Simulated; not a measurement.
# Lu, LDA: a self-consistent calculation at fixed positions

Program: an electronic-structure code (development build), plane waves with its own PAW datasets. The system is an isolated atom, molecule or cluster in a periodic box.

## Input

Lengths are in Å, energies in eV and positions fractional. Keys for the starting density, mixing and convergence are left out.

```yaml
crystal:
  lattice:
    - [10.317057, 0.0, 0.0]
    - [0.0, 10.317057, 0.0]
    - [0.0, 0.0, 10.317057]
  atoms:
    - { symbol: Lu, position: [0.5, 0.5, 0.5], spin: 1.0 }
kpoints:
  mp_grid: { grid: [1, 1, 1], shift: [0.0, 0.0, 0.0] }
magnetization:
  spin_polarized: true
scf:
  occupations: { method: fermi_dirac, width: 0.0114 }
hamiltonian:
  pseudopotentials: { kind: paw }
  xc: lda
basis:
  ecutwfc: 420
```

## Result

- Free energy: -14488.0693 eV per cell, -14488.0693 eV per atom (its zero depends on the PAW datasets)
- Energy extrapolated to zero smearing: -14488.0614 eV per cell
- Valence electrons: 25
- k-points at the start of the run: 1
- Spin: collinear
- Total spin moment of the cell: about 1.0 μB

Electrons near each atom are the smooth valence density's integral over a sphere (radii in Å: Lu 1.40). The spheres may overlap, only waves up to 11 Å⁻¹ are summed, and the values aren't ionic charges. The spin moments are the program's own, from other spheres that don't overlap.

| Atom | Electrons | Spin moment, μB |
|---|---|---|
| Lu 1 | 22.73 | 0.99 |

Long-wave Fourier components of the smooth valence density, as its integral over the cell times exp(-iG·r), in electrons:

| h k l | d, Å | Re | Im |
|---|---|---|---|
| 0 0 1 | 10.317 | -23.9 | 0.00 |
| 0 1 0 | 10.317 | -23.9 | 0.00 |
| 1 0 0 | 10.317 | -23.9 | 0.00 |
| 0 1 1 | 7.295 | 22.9 | 0.00 |
| 0 1 -1 | 7.295 | 22.9 | 0.00 |
| 1 0 1 | 7.295 | 22.9 | 0.00 |
| 1 0 -1 | 7.295 | 22.9 | 0.00 |
| 1 1 0 | 7.295 | 22.9 | 0.00 |
| 1 -1 0 | 7.295 | 22.9 | 0.00 |
| 1 1 1 | 5.957 | -22.1 | 0.00 |
| 1 1 -1 | 5.957 | -22.1 | 0.00 |
| 1 -1 1 | 5.957 | -22.1 | 0.00 |
| 1 -1 -1 | 5.957 | -22.1 | 0.00 |
| 0 0 2 | 5.159 | 21.4 | 0.00 |

This state isn't known to be the ground state.
